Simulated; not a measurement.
# SbMn2Na3O6, r2SCAN: a self-consistent calculation at fixed positions

Program: an electronic-structure code (development build), plane waves with its own PAW datasets. The cell is strained, with displaced atoms. It was generated, and needn't be a real material.

## Input

Lengths are in Å, energies in eV and positions fractional. Keys for the starting density, mixing and convergence are left out.

```yaml
crystal:
  lattice:
    - [2.822105, 4.811364, 0.050282]
    - [2.663315, -4.719448, 0.250268]
    - [1.560759, 0.144979, -5.164698]
  atoms:
    - { symbol: Sb, position: [0.994685, 0.994754, 0.994406] }
    - { symbol: Mn, position: [0.653947, 0.320507, 0.00068] }
    - { symbol: Mn, position: [0.327879, 0.679632, 0.00617] }
    - { symbol: Na, position: [0.499101, 0.512813, 0.487283] }
    - { symbol: Na, position: [0.825593, 0.155998, 0.492364] }
    - { symbol: Na, position: [0.160476, 0.831235, 0.507582] }
    - { symbol: O, position: [0.62797, 0.931416, 0.215845] }
    - { symbol: O, position: [0.054487, 0.382527, 0.790962] }
    - { symbol: O, position: [0.360853, 0.0494, 0.800336] }
    - { symbol: O, position: [0.943196, 0.641431, 0.196432] }
    - { symbol: O, position: [0.768031, 0.782673, 0.796813] }
    - { symbol: O, position: [0.229192, 0.229654, 0.214436] }
kpoints:
  mp_grid: { grid: [4, 4, 4], shift: [0.5, 0.5, 0.0] }
magnetization:
  spin_polarized: false
scf:
  occupations: { method: fermi_dirac }
  lower_state_search: "off"
hamiltonian:
  pseudopotentials: { kind: paw }
  xc: r2scan
basis:
  ecutwfc: 500
```

## Result

- Free energy: -22184.4575 eV per cell, -1848.7048 eV per atom (its zero depends on the PAW datasets)
- Energy extrapolated to zero smearing: -22184.2899 eV per cell
- Valence electrons: 108
- k-points at the start of the run: 32
- Spin: not polarised

Electrons near each atom are the smooth valence density's integral over a sphere (radii in Å: Sb 1.40, Mn 1.40, Na 1.40, O 0.95). The spheres may overlap, only waves up to 11 Å⁻¹ are summed, and the values aren't ionic charges.

| Atom | Electrons |
|---|---|
| Sb 1 | 14.21 |
| Mn 2 | 14.30 |
| Mn 3 | 14.38 |
| Na 4 | 8.42 |
| Na 5 | 8.62 |
| Na 6 | 8.58 |
| O 7 | 5.74 |
| O 8 | 5.68 |
| O 9 | 5.75 |
| O 10 | 5.75 |
| O 11 | 5.85 |
| O 12 | 5.74 |

Long-wave Fourier components of the smooth valence density, as its integral over the cell times exp(-iG·r), in electrons:

| h k l | d, Å | Re | Im |
|---|---|---|---|
| 0 0 1 | 5.238 | 23.2 | -0.92 |
| 1 -1 0 | 4.760 | 0.58 | 0.13 |
| 1 0 0 | 4.697 | 2.60 | -0.25 |
| 0 1 0 | 4.615 | 5.44 | 2.41 |
| 1 0 1 | 3.981 | 0.65 | 1.08 |
| 0 1 1 | 3.825 | 1.49 | 1.13 |
| 1 -1 1 | 3.605 | -1.59 | -3.07 |
| 1 -1 -1 | 3.446 | -3.15 | -1.05 |
| 0 1 -1 | 3.188 | -0.25 | -0.77 |
| 1 0 -1 | 3.155 | -1.76 | -1.98 |
| 2 -1 0 | 2.752 | 4.67 | 1.29 |
| 1 -2 0 | 2.703 | 6.77 | -0.12 |
| 1 1 0 | 2.668 | 23.2 | 2.27 |
| 1 1 1 | 2.643 | 6.75 | 0.69 |

This state isn't known to be the ground state.
